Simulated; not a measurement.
# Fe2C2O6, PBE: a self-consistent calculation at fixed positions

Program: an electronic-structure code (development build), plane waves with its own PAW datasets. The cell is strained, with displaced atoms. It was generated, and needn't be a real material.

## Input

Lengths are in Å, energies in eV and positions fractional. Keys for the starting density, mixing and convergence are left out.

```yaml
crystal:
  lattice:
    - [4.443305, 0.055414, 0.023067]
    - [-2.173663, 3.671373, 0.001225]
    - [-2.183285, 1.219607, 4.072604]
  atoms:
    - { symbol: Fe, position: [0.94506, 0.953941, 0.978815] }
    - { symbol: Fe, position: [0.482861, 0.510514, 0.499521] }
    - { symbol: C, position: [0.254872, 0.723021, 0.78488] }
    - { symbol: C, position: [0.722079, 0.236962, 0.236461] }
    - { symbol: O, position: [0.501891, 0.715072, 0.725364] }
    - { symbol: O, position: [0.244684, 0.037646, 0.75773] }
    - { symbol: O, position: [0.951484, 0.447508, 0.77361] }
    - { symbol: O, position: [0.45711, 0.246293, 0.250594] }
    - { symbol: O, position: [0.766825, 0.964832, 0.244819] }
    - { symbol: O, position: [0.00892, 0.525912, 0.225248] }
kpoints:
  mp_grid: { grid: [5, 5, 5], shift: [0.0, 0.5, 0.5] }
magnetization:
  spin_polarized: false
scf:
  occupations: { method: fermi_dirac }
  lower_state_search: "off"
hamiltonian:
  pseudopotentials: { kind: paw }
  xc: pbe
basis:
  ecutwfc: 420
```

## Result

- Free energy: -12858.1372 eV per cell, -1285.8137 eV per atom (its zero depends on the PAW datasets)
- Energy extrapolated to zero smearing: -12858.1262 eV per cell
- Valence electrons: 76
- k-points at the start of the run: 63
- Spin: not polarised

Electrons near each atom are the smooth valence density's integral over a sphere (radii in Å: Fe 1.40, C 1.06, O 0.95). The spheres may overlap, only waves up to 11 Å⁻¹ are summed, and the values aren't ionic charges.

| Atom | Electrons |
|---|---|
| Fe 1 | 17.88 |
| Fe 2 | 17.91 |
| C 3 | 6.09 |
| C 4 | 6.54 |
| O 5 | 6.29 |
| O 6 | 6.07 |
| O 7 | 6.11 |
| O 8 | 6.13 |
| O 9 | 6.18 |
| O 10 | 6.20 |

Long-wave Fourier components of the smooth valence density, as its integral over the cell times exp(-iG·r), in electrons:

| h k l | d, Å | Re | Im |
|---|---|---|---|
| 0 0 1 | 4.080 | 1.85 | 1.58 |
| 1 0 0 | 3.687 | -0.52 | 2.81 |
| 1 -1 -1 | 3.594 | -0.67 | -3.54 |
| 0 1 0 | 3.534 | -1.56 | 3.38 |
| 1 0 -1 | 3.241 | 14.9 | 3.84 |
| 1 -1 0 | 3.215 | 14.9 | 2.51 |
| 0 1 1 | 3.175 | 12.7 | 2.15 |
| 1 0 1 | 2.411 | 28.5 | 5.26 |
| 1 -1 -2 | 2.368 | 23.8 | 0.51 |
| 0 1 -1 | 2.350 | 25.3 | 1.51 |
| 2 -1 -1 | 2.221 | 9.95 | 4.77 |
| 1 1 0 | 2.179 | 11.7 | 5.05 |
| 1 -2 -1 | 2.133 | 10.4 | -0.78 |
| 1 -1 1 | 2.058 | -2.21 | -0.56 |

This state isn't known to be the ground state.
